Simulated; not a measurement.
# Cu3S3, r2SCAN: a self-consistent calculation at fixed positions

Program: an electronic-structure code (development build), plane waves with its own PAW datasets. The cell is a known structure type with other elements put in, at an estimated volume. It was generated, and needn't be a real material.

## Input

Lengths are in Å, energies in eV and positions fractional. Keys for the starting density, mixing and convergence are left out.

```yaml
crystal:
  lattice:
    - [5.76908366, 0.0, 0.0]
    - [-2.58315866, 5.15845019, 0.0]
    - [-2.58315866, -4.18249352, 3.01933799]
  atoms:
    - { symbol: Cu, position: [0.0, 0.33, 0.0] }
    - { symbol: Cu, position: [0.0, 0.0, 0.33] }
    - { symbol: Cu, position: [0.33, 0.0, 0.0] }
    - { symbol: S, position: [0.7, 0.7, 0.43] }
    - { symbol: S, position: [0.43, 0.7, 0.7] }
    - { symbol: S, position: [0.7, 0.43, 0.7] }
kpoints:
  mp_grid: { grid: [6, 6, 6], shift: [0.5, 0.5, 0.5] }
magnetization:
  spin_polarized: false
scf:
  occupations: { method: gaussian, width: 0.0161 }
  lower_state_search: "off"
hamiltonian:
  pseudopotentials: { kind: paw }
  xc: r2scan
basis:
  ecutwfc: 500
```

## Result

- Free energy: -22609.9906 eV per cell, -3768.3318 eV per atom (its zero depends on the PAW datasets)
- Energy extrapolated to zero smearing: -22609.9896 eV per cell
- Valence electrons: 75
- k-points at the start of the run: 28
- Spin: not polarised

Electrons near each atom are the smooth valence density's integral over a sphere (radii in Å: Cu 1.40, S 1.32). The spheres may overlap, only waves up to 11 Å⁻¹ are summed, and the values aren't ionic charges.

| Atom | Electrons |
|---|---|
| Cu 1 | 18.69 |
| Cu 2 | 18.69 |
| Cu 3 | 18.69 |
| S 4 | 5.48 |
| S 5 | 5.48 |
| S 6 | 5.48 |

Long-wave Fourier components of the smooth valence density, as the integral over the cell of the density times exp(-iG·r), in electrons:

| h k l | d, Å | Re | Im |
|---|---|---|---|
| 1 0 -1 | 4.908 | 3.86 | 0.00 |
| 1 -1 0 | 4.908 | 3.86 | 0.00 |
| 0 1 -1 | 4.908 | 3.86 | 0.00 |
| 1 0 0 | 3.019 | 18.2 | -8.88 |
| 0 0 1 | 3.019 | 18.2 | -8.88 |
| 0 1 0 | 3.019 | 18.2 | -8.88 |
| 2 -1 -1 | 2.834 | -24.1 | 31.5 |
| 1 1 -2 | 2.834 | -24.1 | -31.5 |
| 1 -2 1 | 2.834 | -24.1 | -31.5 |
| 1 1 -1 | 2.572 | -21.0 | -13.1 |
| 1 -1 1 | 2.572 | -21.0 | -13.1 |
| 1 -1 -1 | 2.572 | -21.0 | 13.1 |
| 2 0 -2 | 2.454 | -2.53 | 0.00 |
| 2 -2 0 | 2.454 | -2.53 | 0.00 |

This state isn't known to be the ground state.
